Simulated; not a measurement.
# Pd2Th4, r2SCANh: a self-consistent calculation at fixed positions

Program: an electronic-structure code (development build), plane waves with its own PAW datasets. The cell matches entry 2310191 of the Crystallography Open Database, at 1.049 times its volume per atom.

## Input

Lengths are in Å, energies in eV and positions fractional. Keys for the starting density, mixing and convergence are left out.

```yaml
crystal:
  lattice:
    - [-3.72366952, 3.72366952, 3.01246388]
    - [3.72366952, -3.72366952, 3.01246388]
    - [3.72366952, 3.72366952, -3.01246388]
  atoms:
    - { symbol: Pd, position: [0.25, 0.25, 0.0], spin: 1.0 }
    - { symbol: Pd, position: [0.75, 0.75, 0.0], spin: -1.0 }
    - { symbol: Th, position: [0.66, 0.16, 0.82] }
    - { symbol: Th, position: [0.16, 0.34, 0.5] }
    - { symbol: Th, position: [0.34, 0.84, 0.18] }
    - { symbol: Th, position: [0.84, 0.66, 0.5] }
kpoints:
  mp_grid: { grid: [4, 4, 4], shift: [0, 0, 0] }
magnetization:
  spin_polarized: true
scf:
  occupations: { method: cold, width: 0.0133 }
hamiltonian:
  pseudopotentials: { kind: paw }
  xc: r2scanh
basis:
  ecutwfc: 500
```

## Result

- Free energy: -66946.2502 eV per cell, -11157.7084 eV per atom (its zero depends on the PAW datasets)
- Energy extrapolated to zero smearing: -66946.2501 eV per cell
- Valence electrons: 84
- k-points at the start of the run: 13
- Spin: collinear, with every site's spin moment under 0.01 μB

Electrons near each atom are the smooth valence density's integral over a sphere (radii in Å: Pd 1.40, Th 1.40). The spheres may overlap, only waves up to 11 Å⁻¹ are summed, and the values aren't ionic charges.

| Atom | Electrons |
|---|---|
| Pd 1 | 17.38 |
| Pd 2 | 17.38 |
| Th 3 | 8.49 |
| Th 4 | 8.49 |
| Th 5 | 8.49 |
| Th 6 | 8.49 |

Long-wave Fourier components of the smooth valence density, as its integral over the cell times exp(-iG·r), in electrons:

| h k l | d, Å | Re | Im |
|---|---|---|---|
| 1 -1 0 | 5.266 | 21.8 | 0.00 |
| 0 0 1 | 5.266 | 21.8 | 0.00 |
| 1 -1 -1 | 3.724 | 17.8 | 0.00 |
| 1 -1 1 | 3.724 | 17.8 | 0.00 |
| 1 1 -1 | 3.013 | -8.47 | 0.00 |
| 1 0 -2 | 2.915 | 10.6 | 0.00 |
| 1 -2 0 | 2.915 | -10.6 | 0.00 |
| 2 -1 0 | 2.915 | 10.6 | 0.00 |
| 2 -1 -1 | 2.915 | -10.6 | 0.00 |
| 0 1 1 | 2.915 | 10.6 | 0.00 |
| 0 1 -2 | 2.915 | -10.6 | 0.00 |
| 1 0 1 | 2.915 | -10.6 | 0.00 |
| 1 -2 1 | 2.915 | 10.6 | 0.00 |
| 2 -2 0 | 2.633 | 22.8 | 0.00 |

This state isn't known to be the ground state.
